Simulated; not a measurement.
# Al2Sn2Mg3, r2SCAN: a self-consistent calculation at fixed positions

Program: an electronic-structure code (development build), plane waves with its own PAW datasets. The cell is a known structure type with other elements put in, at an estimated volume. It was generated, and needn't be a real material.

## Input

Lengths are in Å, energies in eV and positions fractional. Keys for the starting density, mixing and convergence are left out.

```yaml
crystal:
  lattice:
    - [0.0, 0.0, 4.558435]
    - [4.004101, 0.0, 0.0]
    - [2.002051, 8.992231, -2.279217]
  atoms:
    - { symbol: Al, position: [0.4378, 0.0622, 0.8756] }
    - { symbol: Al, position: [0.5622, 0.9378, 0.1244] }
    - { symbol: Sn, position: [0.3629, 0.6371, 0.7258] }
    - { symbol: Sn, position: [0.6371, 0.3629, 0.2742] }
    - { symbol: Mg, position: [0.0, 0.5, 0.0] }
    - { symbol: Mg, position: [0.1829, 0.8171, 0.3658] }
    - { symbol: Mg, position: [0.8171, 0.1829, 0.6342] }
kpoints:
  mp_grid: { grid: [4, 5, 2], shift: [0.5, 0.5, 0.0] }
magnetization:
  spin_polarized: false
scf:
  occupations: { method: fermi_dirac, width: 0.0671 }
  lower_state_search: "off"
hamiltonian:
  pseudopotentials: { kind: paw }
  xc: r2scan
basis:
  ecutwfc: 500
```

## Result

- Free energy: -18935.4687 eV per cell, -2705.0670 eV per atom (its zero depends on the PAW datasets)
- Energy extrapolated to zero smearing: -18935.4453 eV per cell
- Valence electrons: 64
- k-points at the start of the run: 20
- Spin: not polarised

Electrons near each atom are the smooth valence density's integral over a sphere (radii in Å: Al 1.40, Sn 1.40, Mg 1.40). The spheres may overlap, only waves up to 11 Å⁻¹ are summed, and the values aren't ionic charges.

| Atom | Electrons |
|---|---|
| Al 1 | 2.52 |
| Al 2 | 2.52 |
| Sn 3 | 12.56 |
| Sn 4 | 12.56 |
| Mg 5 | 8.69 |
| Mg 6 | 8.70 |
| Mg 7 | 8.70 |

Long-wave Fourier components of the smooth valence density, as its integral over the cell times exp(-iG·r), in electrons:

| h k l | d, Å | Re | Im |
|---|---|---|---|
| 0 0 1 | 8.992 | -3.47 | 0.00 |
| 0 0 2 | 4.496 | -14.2 | 0.00 |
| 1 0 0 | 4.419 | -1.78 | 0.00 |
| 1 0 -1 | 4.419 | -1.78 | 0.00 |
| 0 1 0 | 3.908 | -12.2 | 0.00 |
| 0 1 1 | 3.908 | -12.2 | 0.00 |
| 1 0 1 | 3.629 | 8.48 | 0.00 |
| 1 0 -2 | 3.629 | 8.47 | 0.00 |
| 0 1 2 | 3.330 | -5.52 | 0.00 |
| 0 1 -1 | 3.330 | -5.50 | 0.00 |
| 1 1 0 | 3.008 | 22.4 | 0.00 |
| 1 -1 -1 | 3.008 | 22.4 | 0.00 |
| 0 0 3 | 2.997 | 25.1 | 0.00 |
| 1 1 1 | 2.853 | -19.0 | 0.00 |

This state isn't known to be the ground state.
